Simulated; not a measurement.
# Os4S8, a composed functional: a self-consistent calculation at fixed positions

Program: an electronic-structure code (development build), plane waves with its own PAW datasets. The cell matches entry 5910014 of the Crystallography Open Database, at 1.048 times its volume per atom.

## Input

Lengths are in Å, energies in eV and positions fractional. Keys for the starting density, mixing and convergence are left out.

```yaml
crystal:
  lattice:
    - [5.728969, 0.0, 0.0]
    - [0.0, 5.728969, 0.0]
    - [0.0, 0.0, 5.728969]
  atoms:
    - { symbol: Os, position: [0.0, 0.0, 0.0] }
    - { symbol: Os, position: [0.5, 0.0, 0.5] }
    - { symbol: Os, position: [0.5, 0.5, 0.0] }
    - { symbol: Os, position: [0.0, 0.5, 0.5] }
    - { symbol: S, position: [0.384, 0.384, 0.384] }
    - { symbol: S, position: [0.116, 0.616, 0.884] }
    - { symbol: S, position: [0.884, 0.116, 0.616] }
    - { symbol: S, position: [0.616, 0.884, 0.116] }
    - { symbol: S, position: [0.616, 0.616, 0.616] }
    - { symbol: S, position: [0.884, 0.384, 0.116] }
    - { symbol: S, position: [0.116, 0.884, 0.384] }
    - { symbol: S, position: [0.384, 0.116, 0.884] }
kpoints:
  mp_grid: { grid: [3, 3, 3], shift: [0.5, 0.5, 0.5] }
magnetization:
  spin_polarized: false
scf:
  occupations: { method: gaussian, width: 0.0141 }
  lower_state_search: "off"
hamiltonian:
  pseudopotentials: { kind: paw }
  xc: { exchange: rpbe, correlation: pbe }
basis:
  ecutwfc: 420
```

## Result

- Free energy: -52838.5145 eV per cell, -4403.2095 eV per atom (its zero depends on the PAW datasets)
- Energy extrapolated to zero smearing: -52838.5145 eV per cell
- Valence electrons: 112
- k-points at the start of the run: 4
- Spin: not polarised

Electrons near each atom are the smooth valence density's integral over a sphere (radii in Å: Os 1.40, S 1.32). The spheres may overlap, only waves up to 11 Å⁻¹ are summed, and the values aren't ionic charges.

| Atom | Electrons |
|---|---|
| Os 1 | 15.09 |
| Os 2 | 15.09 |
| Os 3 | 15.09 |
| Os 4 | 15.09 |
| S 5 | 5.59 |
| S 6 | 5.59 |
| S 7 | 5.59 |
| S 8 | 5.59 |
| S 9 | 5.59 |
| S 10 | 5.59 |
| S 11 | 5.59 |
| S 12 | 5.59 |

Long-wave Fourier components of the smooth valence density, as its integral over the cell times exp(-iG·r), in electrons:

| h k l | d, Å | Re | Im |
|---|---|---|---|
| 1 1 1 | 3.308 | 30.1 | 0.00 |
| 1 1 -1 | 3.308 | 30.1 | 0.00 |
| 1 -1 1 | 3.308 | 30.1 | 0.00 |
| 1 -1 -1 | 3.308 | 30.1 | 0.00 |
| 0 0 2 | 2.865 | 36.7 | 0.00 |
| 0 2 0 | 2.865 | 36.7 | 0.00 |
| 2 0 0 | 2.865 | 36.7 | 0.00 |
| 0 2 1 | 2.562 | 9.66 | 0.00 |
| 0 2 -1 | 2.562 | -9.66 | 0.00 |
| 1 0 2 | 2.562 | 9.66 | 0.00 |
| 1 0 -2 | 2.562 | -9.66 | 0.00 |
| 2 1 0 | 2.562 | 9.66 | 0.00 |
| 2 -1 0 | 2.562 | -9.66 | 0.00 |
| 1 1 2 | 2.339 | -5.78 | 0.00 |

This state isn't known to be the ground state.
